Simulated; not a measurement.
# F8H6K2, r2SCAN: a self-consistent calculation at fixed positions

Program: an electronic-structure code (development build), plane waves with its own PAW datasets. The cell is strained, with displaced atoms. It was generated, and needn't be a real material.

## Input

Lengths are in Å, energies in eV and positions fractional. Keys for the starting density, mixing and convergence are left out.

```yaml
crystal:
  lattice:
    - [3.709407, 2.140278, 3.919071]
    - [-3.706642, 2.139817, 3.916706]
    - [0.000983, -4.283025, 3.91949]
  atoms:
    - { symbol: F, position: [0.561213, 0.936717, 0.252197] }
    - { symbol: F, position: [0.25464, 0.562346, 0.933169] }
    - { symbol: F, position: [0.924858, 0.243634, 0.56746] }
    - { symbol: F, position: [0.421462, 0.070762, 0.744801] }
    - { symbol: F, position: [0.755405, 0.423895, 0.071376] }
    - { symbol: F, position: [0.083186, 0.751556, 0.422005] }
    - { symbol: H, position: [0.447714, 0.038067, 0.252314] }
    - { symbol: H, position: [0.251498, 0.45403, 0.044369] }
    - { symbol: H, position: [0.047583, 0.256791, 0.452369] }
    - { symbol: H, position: [0.541224, 0.954049, 0.749337] }
    - { symbol: H, position: [0.757937, 0.54907, 0.957475] }
    - { symbol: H, position: [0.956554, 0.751877, 0.5589] }
    - { symbol: F, position: [0.249284, 0.256645, 0.247327] }
    - { symbol: F, position: [0.751167, 0.742938, 0.750204] }
    - { symbol: K, position: [0.996989, 0.005391, 0.997688] }
    - { symbol: K, position: [0.499428, 0.504952, 0.504471] }
kpoints:
  mp_grid: { grid: [3, 3, 3], shift: [0.0, 0.5, 0.0] }
magnetization:
  spin_polarized: false
scf:
  occupations: { method: gaussian, width: 0.0114 }
  lower_state_search: "off"
hamiltonian:
  pseudopotentials: { kind: paw }
  xc: r2scan
basis:
  ecutwfc: 500
```

## Result

- Free energy: -9666.4010 eV per cell, -604.1501 eV per atom (its zero depends on the PAW datasets)
- Energy extrapolated to zero smearing: -9666.4010 eV per cell
- Valence electrons: 80
- k-points at the start of the run: 14
- Spin: not polarised

Electrons near each atom are the smooth valence density's integral over a sphere (radii in Å: F 0.96, H 0.66, K 1.40). The spheres may overlap, only waves up to 11 Å⁻¹ are summed, and the values aren't ionic charges.

| Atom | Electrons |
|---|---|
| F 1 | 6.98 |
| F 2 | 6.97 |
| F 3 | 6.91 |
| F 4 | 6.91 |
| F 5 | 6.91 |
| F 6 | 6.84 |
| H 7 | 1.75 |
| H 8 | 1.68 |
| H 9 | 1.33 |
| H 10 | 1.36 |
| H 11 | 1.33 |
| H 12 | 1.02 |
| F 13 | 6.78 |
| F 14 | 6.76 |
| K 15 | 7.83 |
| K 16 | 7.83 |

Long-wave Fourier components of the smooth valence density, as its integral over the cell times exp(-iG·r), in electrons:

| h k l | d, Å | Re | Im |
|---|---|---|---|
| 0 0 1 | 5.638 | -0.05 | -0.27 |
| 1 0 0 | 5.637 | -0.18 | -0.94 |
| 0 1 0 | 5.634 | -0.20 | -0.81 |
| 1 0 1 | 4.338 | -3.31 | 0.05 |
| 0 1 1 | 4.335 | -4.17 | -0.79 |
| 1 1 0 | 4.335 | -2.73 | -0.71 |
| 1 1 1 | 3.918 | -0.07 | 0.40 |
| 1 0 -1 | 3.708 | 6.93 | 0.34 |
| 0 1 -1 | 3.708 | 5.20 | -0.54 |
| 1 -1 0 | 3.708 | 5.25 | 0.48 |
| 1 -1 1 | 3.098 | 0.97 | 1.82 |
| 1 -1 -1 | 3.098 | 0.14 | -1.36 |
| 1 1 -1 | 3.098 | -1.16 | 0.47 |
| 0 0 2 | 2.819 | 2.21 | -0.29 |

This state isn't known to be the ground state.
